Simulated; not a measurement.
# ZnAgF3, HSE06 with spin-orbit coupling: a self-consistent calculation at fixed positions

Program: an electronic-structure code (development build), plane waves with its own PAW datasets. The cell is strained, with displaced atoms. It was generated, and needn't be a real material.

## Input

Lengths are in Å, energies in eV and positions fractional. Keys for the starting density, mixing and convergence are left out.

```yaml
crystal:
  lattice:
    - [3.827008, -0.045366, -0.02652]
    - [-0.045366, 3.951769, 0.029273]
    - [-0.02652, 0.029273, 3.960561]
  atoms:
    - { symbol: Zn, position: [0.506166, 0.526085, 0.465705] }
    - { symbol: Ag, position: [0.060689, 0.983437, 0.040867] }
    - { symbol: F, position: [0.491738, 0.51452, 0.017328] }
    - { symbol: F, position: [0.031151, 0.49059, 0.492558] }
    - { symbol: F, position: [0.52002, 0.004295, 0.470716] }
kpoints:
  mp_grid: { grid: [3, 3, 3], shift: [0, 0, 0] }
magnetization:
  noncollinear: true
  spin_orbit: true
scf:
  occupations: { method: fermi_dirac }
hamiltonian:
  pseudopotentials: { kind: paw_fr }
  xc: hse06
basis:
  ecutwfc: 420
```

## Result

The hybrid ran on the mesh above. Its free energy and density were then corrected to a 5×5×5 mesh, by adding the change that a PBE run showed between the two meshes.

- Free energy: -13335.8711 eV per cell, -2667.1742 eV per atom (its zero depends on the PAW datasets)
- Valence electrons: 52
- k-points at the start of the run: 14
- Spin: spinor wavefunctions, with every site's spin moment under 0.01 μB

Electrons near each atom are the smooth valence density's integral over a sphere (radii in Å: Zn 1.40, Ag 1.40, F 0.96). The spheres may overlap, only waves up to 11 Å⁻¹ are summed, and the values aren't ionic charges.

| Atom | Electrons |
|---|---|
| Zn 1 | 12.48 |
| Ag 2 | 17.75 |
| F 3 | 6.81 |
| F 4 | 6.80 |
| F 5 | 6.78 |

Long-wave Fourier components of the smooth valence density, as its integral over the cell times exp(-iG·r), in electrons:

| h k l | d, Å | Re | Im |
|---|---|---|---|
| 0 0 1 | 3.960 | -1.01 | -7.88 |
| 0 1 0 | 3.951 | -0.74 | 3.12 |
| 1 0 0 | 3.826 | -1.95 | -5.81 |
| 0 1 1 | 2.817 | 14.9 | -0.64 |
| 1 -1 0 | 2.781 | 13.5 | -1.98 |
| 0 1 -1 | 2.777 | 13.6 | 2.32 |
| 1 0 -1 | 2.770 | 14.4 | -4.71 |
| 1 0 1 | 2.733 | 12.2 | -4.27 |
| 1 1 0 | 2.717 | 14.1 | -3.54 |
| 1 -1 -1 | 2.297 | 15.9 | -3.14 |
| 1 -1 1 | 2.255 | 14.0 | -9.50 |
| 1 1 1 | 2.241 | 14.8 | -6.04 |
| 1 1 -1 | 2.240 | 16.5 | 0.71 |
| 0 0 2 | 1.980 | 24.8 | -0.48 |

This state isn't known to be the ground state.
